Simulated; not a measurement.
# Br4Cr2, PBE: a self-consistent calculation at fixed positions

Program: an electronic-structure code (development build), plane waves with its own PAW datasets. The cell is a known structure type with other elements put in, then strained and with its atoms displaced. It was generated, and needn't be a real material.

## Input

Lengths are in Å, energies in eV and positions fractional. Keys for the starting density, mixing and convergence are left out.

```yaml
crystal:
  lattice:
    - [-0.014097, 0.005905, 5.720728]
    - [5.719991, 0.005211, -0.014073]
    - [2.871937, 5.358805, -2.861865]
  atoms:
    - { symbol: Br, position: [0.120625, 0.092406, 0.239506] }
    - { symbol: Br, position: [0.880671, 0.900298, 0.76591] }
    - { symbol: Br, position: [0.392737, 0.338153, 0.773197] }
    - { symbol: Br, position: [0.61744, 0.670694, 0.243035] }
    - { symbol: Cr, position: [0.243584, 0.000291, 0.990118] }
    - { symbol: Cr, position: [0.736089, 0.990596, 0.99749] }
kpoints:
  mp_grid: { grid: [4, 4, 4], shift: [0.0, 0.0, 0.5] }
magnetization:
  spin_polarized: false
scf:
  occupations: { method: fermi_dirac }
  lower_state_search: "off"
hamiltonian:
  pseudopotentials: { kind: paw }
  xc: pbe
basis:
  ecutwfc: 420
```

## Result

- Free energy: -17888.7259 eV per cell, -2981.4543 eV per atom (its zero depends on the PAW datasets)
- Energy extrapolated to zero smearing: -17888.5719 eV per cell
- Valence electrons: 56
- k-points at the start of the run: 32
- Spin: not polarised

Electrons near each atom are the smooth valence density's integral over a sphere (radii in Å: Br 1.40, Cr 1.40). The spheres may overlap, only waves up to 11 Å⁻¹ are summed, and the values aren't ionic charges.

| Atom | Electrons |
|---|---|
| Br 1 | 6.22 |
| Br 2 | 6.31 |
| Br 3 | 6.29 |
| Br 4 | 6.32 |
| Cr 5 | 13.88 |
| Cr 6 | 13.92 |

Long-wave Fourier components of the smooth valence density, as its integral over the cell times exp(-iG·r), in electrons:

| h k l | d, Å | Re | Im |
|---|---|---|---|
| 0 0 1 | 5.359 | 26.1 | 0.85 |
| 1 0 0 | 5.051 | -0.88 | 0.15 |
| 0 1 1 | 5.050 | 26.9 | 0.92 |
| 1 0 -1 | 5.043 | -0.86 | -0.04 |
| 0 1 0 | 5.043 | 27.0 | 1.00 |
| 1 -1 -1 | 4.055 | -0.46 | -0.09 |
| 1 1 0 | 4.035 | -0.91 | 0.00 |
| 1 -1 0 | 3.234 | 12.5 | -0.18 |
| 1 -1 -2 | 3.233 | -13.2 | -0.62 |
| 1 1 1 | 3.228 | -13.1 | 0.59 |
| 1 1 -1 | 3.219 | 10.9 | 0.09 |
| 1 0 1 | 3.033 | -0.32 | -0.19 |
| 0 1 2 | 3.033 | 17.3 | 1.61 |
| 0 1 -1 | 3.028 | 17.2 | -0.18 |

This state isn't known to be the ground state.
